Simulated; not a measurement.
# Ce4Co2VGe4, a composed functional: a self-consistent calculation at fixed positions

Program: an electronic-structure code (development build), plane waves with its own PAW datasets. The cell is disordered. It was generated, and needn't be a real material.

## Input

Lengths are in Å, energies in eV and positions fractional. Keys for the starting density, mixing and convergence are left out.

```yaml
crystal:
  lattice:
    - [6.15431, 0.178526, -0.65713]
    - [-0.265582, 6.91388, 0.492695]
    - [-0.020121, -1.526244, 5.492268]
  atoms:
    - { symbol: Ce, position: [0.322287, 0.543005, 0.228829] }
    - { symbol: Ce, position: [0.812783, 0.641313, 0.112233] }
    - { symbol: Ce, position: [0.105849, 0.423083, 0.67975] }
    - { symbol: Ce, position: [0.590236, 0.145589, 0.019197] }
    - { symbol: Co, position: [0.671182, 0.397362, 0.48804] }
    - { symbol: Co, position: [0.018666, 0.115223, 0.259952] }
    - { symbol: V, position: [0.468467, 0.734735, 0.740557] }
    - { symbol: Ge, position: [0.861666, 0.761303, 0.623563] }
    - { symbol: Ge, position: [0.810769, 0.093157, 0.602142] }
    - { symbol: Ge, position: [0.174152, 0.892197, 0.499268] }
    - { symbol: Ge, position: [0.388451, 0.156065, 0.443831] }
kpoints:
  mp_grid: { grid: [3, 3, 3], shift: [0.0, 0.0, 0.5] }
magnetization:
  spin_polarized: false
scf:
  occupations: { method: fermi_dirac }
  lower_state_search: "off"
hamiltonian:
  pseudopotentials: { kind: paw }
  xc:
    exchange: { pbe: { weight: 1.0, kappa: 0.753, mu: 0.266 } }
    correlation: { pbe: { weight: 1.0, beta: 0.0653 } }
basis:
  ecutwfc: 420
```

## Result

- Free energy: -56957.6536 eV per cell, -5177.9685 eV per atom (its zero depends on the PAW datasets)
- Energy extrapolated to zero smearing: -56957.2314 eV per cell
- Valence electrons: 151
- k-points at the start of the run: 14
- Spin: not polarised

Electrons near each atom are the smooth valence density's integral over a sphere (radii in Å: Ce 1.40, Co 1.39, V 1.40, Ge 1.40). The spheres may overlap, only waves up to 11 Å⁻¹ are summed, and the values aren't ionic charges.

| Atom | Electrons |
|---|---|
| Ce 1 | 9.58 |
| Ce 2 | 9.48 |
| Ce 3 | 9.58 |
| Ce 4 | 9.42 |
| Co 5 | 16.74 |
| Co 6 | 16.61 |
| V 7 | 12.09 |
| Ge 8 | 13.29 |
| Ge 9 | 13.19 |
| Ge 10 | 13.31 |
| Ge 11 | 13.31 |

Long-wave Fourier components of the smooth valence density, as its integral over the cell times exp(-iG·r), in electrons:

| h k l | d, Å | Re | Im |
|---|---|---|---|
| 0 1 0 | 6.793 | 8.54 | -7.42 |
| 1 0 0 | 6.147 | 4.82 | 11.2 |
| 0 0 1 | 5.547 | -46.8 | -1.26 |
| 0 1 -1 | 4.796 | 10.7 | 11.2 |
| 1 -1 0 | 4.652 | 9.60 | -9.00 |
| 1 1 0 | 4.469 | 16.7 | -1.55 |
| 1 0 -1 | 4.386 | 5.39 | 5.93 |
| 0 1 1 | 3.926 | -28.8 | 4.01 |
| 1 1 -1 | 3.926 | -11.1 | 13.6 |
| 1 0 1 | 3.894 | -16.4 | -6.98 |
| 1 -1 1 | 3.652 | -15.3 | 9.24 |
| 1 -1 -1 | 3.484 | 6.54 | 33.1 |
| 0 2 0 | 3.397 | -6.20 | -18.8 |
| 0 2 -1 | 3.198 | 18.6 | -2.47 |

This state isn't known to be the ground state.
